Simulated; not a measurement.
# CY, ωPBEh: a self-consistent calculation at fixed positions

Program: an electronic-structure code (development build), plane waves with its own PAW datasets. The cell is a known structure type with other elements put in, at an estimated volume. It was generated, and needn't be a real material.

## Input

Lengths are in Å, energies in eV and positions fractional. Keys for the starting density, mixing and convergence are left out.

```yaml
crystal:
  lattice:
    - [3.209871, 0.0, 0.0]
    - [0.0, 3.209871, 0.0]
    - [0.0, 0.0, 3.209871]
  atoms:
    - { symbol: C, position: [0.0, 0.0, 0.0] }
    - { symbol: "Y", position: [0.5, 0.5, 0.5] }
kpoints:
  mp_grid: { grid: [4, 4, 4], shift: [0, 0, 0] }
magnetization:
  spin_polarized: false
scf:
  occupations: { method: fermi_dirac, width: 0.0135 }
hamiltonian:
  pseudopotentials: { kind: paw }
  xc: wpbeh
basis:
  ecutwfc: 420
```

## Result

The hybrid ran on the mesh above. Its free energy and density were then corrected to a 6×6×6 mesh, by adding the change that a PBE run showed between the two meshes.

- Free energy: -4099.6292 eV per cell, -2049.8146 eV per atom (its zero depends on the PAW datasets)
- Valence electrons: 15
- k-points at the start of the run: 10
- Spin: not polarised

Electrons near each atom are the smooth valence density's integral over a sphere (radii in Å: C 1.06, Y 1.40). The spheres may overlap, only waves up to 11 Å⁻¹ are summed, and the values aren't ionic charges.

| Atom | Electrons |
|---|---|
| C 1 | 3.44 |
| Y 2 | 8.83 |

Long-wave Fourier components of the smooth valence density, as its integral over the cell times exp(-iG·r), in electrons:

| h k l | d, Å | Re | Im |
|---|---|---|---|
| 0 0 1 | 3.210 | -2.98 | 0.00 |
| 0 1 0 | 3.210 | -2.98 | 0.00 |
| 1 0 0 | 3.210 | -2.98 | 0.00 |
| 0 1 1 | 2.270 | 5.06 | 0.00 |
| 0 1 -1 | 2.270 | 5.06 | 0.00 |
| 1 0 1 | 2.270 | 5.06 | 0.00 |
| 1 0 -1 | 2.270 | 5.06 | 0.00 |
| 1 1 0 | 2.270 | 5.06 | 0.00 |
| 1 -1 0 | 2.270 | 5.06 | 0.00 |
| 1 1 1 | 1.853 | -1.70 | 0.00 |
| 1 1 -1 | 1.853 | -1.70 | 0.00 |
| 1 -1 1 | 1.853 | -1.70 | 0.00 |
| 1 -1 -1 | 1.853 | -1.70 | 0.00 |
| 0 0 2 | 1.605 | 2.02 | 0.00 |

A later search on this cell and these settings reached a state 5.3 meV per atom lower, so the state above isn't the ground state.
